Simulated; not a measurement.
# Tl2S4In2, r2SCAN50: a self-consistent calculation at fixed positions

Program: an electronic-structure code (development build), plane waves with its own PAW datasets. The cell is strained, with displaced atoms. It was generated, and needn't be a real material.

## Input

Lengths are in Å, energies in eV and positions fractional. Keys for the starting density, mixing and convergence are left out.

```yaml
crystal:
  lattice:
    - [3.86219, -0.002024, 0.000792]
    - [-1.932848, 3.346322, 0.001745]
    - [0.0031, 0.009673, 15.10269]
  atoms:
    - { symbol: Tl, position: [0.325197, 0.675479, 0.506007] }
    - { symbol: S, position: [0.942412, 0.963404, 0.334162] }
    - { symbol: S, position: [0.96327, 0.96226, 0.668288] }
    - { symbol: S, position: [0.300534, 0.653834, 0.167133] }
    - { symbol: S, position: [0.321188, 0.673369, 0.831563] }
    - { symbol: Tl, position: [0.031145, 0.996284, 0.004132] }
    - { symbol: In, position: [0.70748, 0.352206, 0.255525] }
    - { symbol: In, position: [0.681056, 0.374459, 0.739209] }
kpoints:
  mp_grid: { grid: [3, 3, 1], shift: [0, 0, 0] }
magnetization:
  spin_polarized: false
scf:
  occupations: { method: fermi_dirac }
hamiltonian:
  pseudopotentials: { kind: paw }
  xc: r2scan50
basis:
  ecutwfc: 500
```

## Result

The hybrid ran on the mesh above. Its free energy and density were then corrected to a 5×5×2 mesh, by adding the change that an r2SCAN run showed between the two meshes.

- Free energy: -37755.2985 eV per cell, -4719.4123 eV per atom (its zero depends on the PAW datasets)
- Valence electrons: 76
- k-points at the start of the run: 5
- Spin: not polarised

Electrons near each atom are the smooth valence density's integral over a sphere (radii in Å: Tl 1.40, S 1.32, In 1.40). The spheres may overlap, only waves up to 11 Å⁻¹ are summed, and the values aren't ionic charges.

| Atom | Electrons |
|---|---|
| Tl 1 | 11.12 |
| S 2 | 5.48 |
| S 3 | 5.55 |
| S 4 | 5.42 |
| S 5 | 5.37 |
| Tl 6 | 11.11 |
| In 7 | 11.54 |
| In 8 | 11.56 |

Long-wave Fourier components of the smooth valence density, as the integral over the cell of the density times exp(-iG·r), in electrons:

| h k l | d, Å | Re | Im |
|---|---|---|---|
| 0 0 1 | 15.103 | -1.30 | 0.19 |
| 0 0 2 | 7.551 | -11.1 | -2.13 |
| 0 0 3 | 5.034 | 3.08 | 0.18 |
| 0 0 4 | 3.776 | 26.9 | -0.97 |
| 1 -1 0 | 3.346 | -2.33 | -4.03 |
| 0 1 0 | 3.345 | -3.49 | 1.70 |
| 1 0 0 | 3.343 | 2.23 | 2.89 |
| 1 -1 -1 | 3.267 | 5.96 | -6.58 |
| 0 1 1 | 3.267 | 5.67 | -4.95 |
| 1 -1 1 | 3.267 | 8.49 | -2.91 |
| 0 1 -1 | 3.265 | 8.08 | -3.21 |
| 1 0 1 | 3.265 | 7.93 | -1.03 |
| 1 0 -1 | 3.264 | 6.18 | 2.51 |
| 0 1 2 | 3.060 | 12.6 | 15.5 |

This state isn't known to be the ground state.
